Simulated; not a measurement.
# Ga6Hf4, PBE: a self-consistent calculation at fixed positions

Program: an electronic-structure code (development build), plane waves with its own PAW datasets. The cell matches entry 1522706 of the Crystallography Open Database, at 1.020 times its volume per atom.

## Input

Lengths are in Å, energies in eV and positions fractional. Keys for the starting density, mixing and convergence are left out.

```yaml
crystal:
  lattice:
    - [-4.732049, 0.0, 2.754071]
    - [4.732049, 0.0, 2.754071]
    - [0.0, 6.860012, 2.754071]
  atoms:
    - { symbol: Ga, position: [0.62, 0.62, 0.0] }
    - { symbol: Ga, position: [0.37, 0.87, 0.5] }
    - { symbol: Hf, position: [0.767, 0.125, 0.108] }
    - { symbol: Hf, position: [0.233, 0.875, 0.892] }
    - { symbol: Hf, position: [0.875, 0.017, 0.608] }
    - { symbol: Hf, position: [0.625, 0.483, 0.392] }
    - { symbol: Ga, position: [0.195, 0.565, 0.24] }
    - { symbol: Ga, position: [0.805, 0.435, 0.76] }
    - { symbol: Ga, position: [0.315, 0.445, 0.74] }
    - { symbol: Ga, position: [0.185, 0.055, 0.26] }
kpoints:
  mp_grid: { grid: [4, 4, 3], shift: [0.5, 0.5, 0.5] }
magnetization:
  spin_polarized: false
scf:
  occupations: { method: fermi_dirac, width: 0.0699 }
  lower_state_search: "off"
hamiltonian:
  pseudopotentials: { kind: paw }
  xc: pbe
basis:
  ecutwfc: 420
```

## Result

- Free energy: -85587.9175 eV per cell, -8558.7917 eV per atom (its zero depends on the PAW datasets)
- Energy extrapolated to zero smearing: -85587.8719 eV per cell
- Valence electrons: 182
- k-points at the start of the run: 16
- Spin: not polarised

Electrons near each atom are the smooth valence density's integral over a sphere (radii in Å: Ga 1.40, Hf 1.40). The spheres may overlap, only waves up to 11 Å⁻¹ are summed, and the values aren't ionic charges.

| Atom | Electrons |
|---|---|
| Ga 1 | 12.32 |
| Ga 2 | 12.32 |
| Hf 3 | 23.93 |
| Hf 4 | 23.93 |
| Hf 5 | 23.93 |
| Hf 6 | 23.93 |
| Ga 7 | 12.32 |
| Ga 8 | 12.32 |
| Ga 9 | 12.32 |
| Ga 10 | 12.32 |

Long-wave Fourier components of the smooth valence density, as its integral over the cell times exp(-iG·r), in electrons:

| h k l | d, Å | Re | Im |
|---|---|---|---|
| 0 1 0 | 4.497 | 9.78 | 3.43 |
| 0 1 1 | 4.497 | -3.43 | 9.78 |
| 1 0 0 | 4.497 | -3.43 | 9.78 |
| 1 0 1 | 4.497 | 9.78 | 3.43 |
| 1 -1 1 | 3.895 | -20.5 | 0.00 |
| 1 -1 -1 | 3.895 | -20.5 | 0.00 |
| 0 0 2 | 3.430 | -3.24 | 0.00 |
| 0 1 2 | 3.298 | -1.94 | -14.4 |
| 0 1 -1 | 3.298 | 14.4 | -1.93 |
| 1 0 -1 | 3.298 | -1.93 | -14.4 |
| 1 0 2 | 3.298 | 14.4 | -1.94 |
| 1 -1 2 | 2.777 | 53.1 | 0.00 |
| 1 -1 -2 | 2.777 | -53.1 | 0.00 |
| 1 -2 0 | 2.685 | -28.1 | 19.5 |

This state isn't known to be the ground state.
